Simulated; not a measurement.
# Au2Sm2, PBE: a self-consistent calculation at fixed positions

Program: an electronic-structure code (development build), plane waves with its own PAW datasets. The cell is strained, with displaced atoms. It was generated, and needn't be a real material.

## Input

Lengths are in Å, energies in eV and positions fractional. Keys for the starting density, mixing and convergence are left out.

```yaml
crystal:
  lattice:
    - [7.185, -0.039086, -0.004872]
    - [-0.019543, 3.421753, -0.010815]
    - [-0.002436, -0.010815, 3.635645]
  atoms:
    - { symbol: Au, position: [0.00234, 0.965959, 0.966193] }
    - { symbol: Au, position: [0.487783, 0.968065, 0.004182] }
    - { symbol: Sm, position: [0.247513, 0.523146, 0.51293] }
    - { symbol: Sm, position: [0.748699, 0.49631, 0.507596] }
kpoints:
  mp_grid: { grid: [3, 5, 5], shift: [0.5, 0.0, 0.0] }
magnetization:
  spin_polarized: false
scf:
  occupations: { method: fermi_dirac, width: 0.0131 }
  lower_state_search: "off"
hamiltonian:
  pseudopotentials: { kind: paw }
  xc: pbe
basis:
  ecutwfc: 420
```

## Result

- Free energy: -42780.7930 eV per cell, -10695.1982 eV per atom (its zero depends on the PAW datasets)
- Energy extrapolated to zero smearing: -42780.7767 eV per cell
- Valence electrons: 70
- k-points at the start of the run: 38
- Spin: not polarised

Electrons near each atom are the smooth valence density's integral over a sphere (radii in Å: Au 1.40, Sm 1.40). The spheres may overlap, only waves up to 11 Å⁻¹ are summed, and the values aren't ionic charges.

| Atom | Electrons |
|---|---|
| Au 1 | 17.95 |
| Au 2 | 17.94 |
| Sm 3 | 13.83 |
| Sm 4 | 13.78 |

Long-wave Fourier components of the smooth valence density, as its integral over the cell times exp(-iG·r), in electrons:

| h k l | d, Å | Re | Im |
|---|---|---|---|
| 1 0 0 | 7.185 | 0.15 | -1.59 |
| 0 0 1 | 3.636 | 6.43 | 3.85 |
| 2 0 0 | 3.592 | 6.53 | 1.19 |
| 0 1 0 | 3.421 | 6.12 | 6.60 |
| 1 0 -1 | 3.246 | -0.64 | -4.14 |
| 1 0 1 | 3.242 | 0.01 | 1.83 |
| 1 -1 0 | 3.103 | -1.79 | -1.35 |
| 1 1 0 | 3.076 | 1.65 | -0.97 |
| 2 0 -1 | 2.557 | 33.9 | 0.68 |
| 2 0 1 | 2.554 | 34.1 | 2.48 |
| 0 1 -1 | 2.499 | 33.2 | 2.24 |
| 2 -1 0 | 2.491 | 33.0 | -1.59 |
| 0 1 1 | 2.484 | 32.0 | 3.89 |
| 2 1 0 | 2.464 | 32.1 | 4.53 |

A later search on this cell and these settings reached a state 1.5 meV per atom lower, so the state above isn't the ground state.
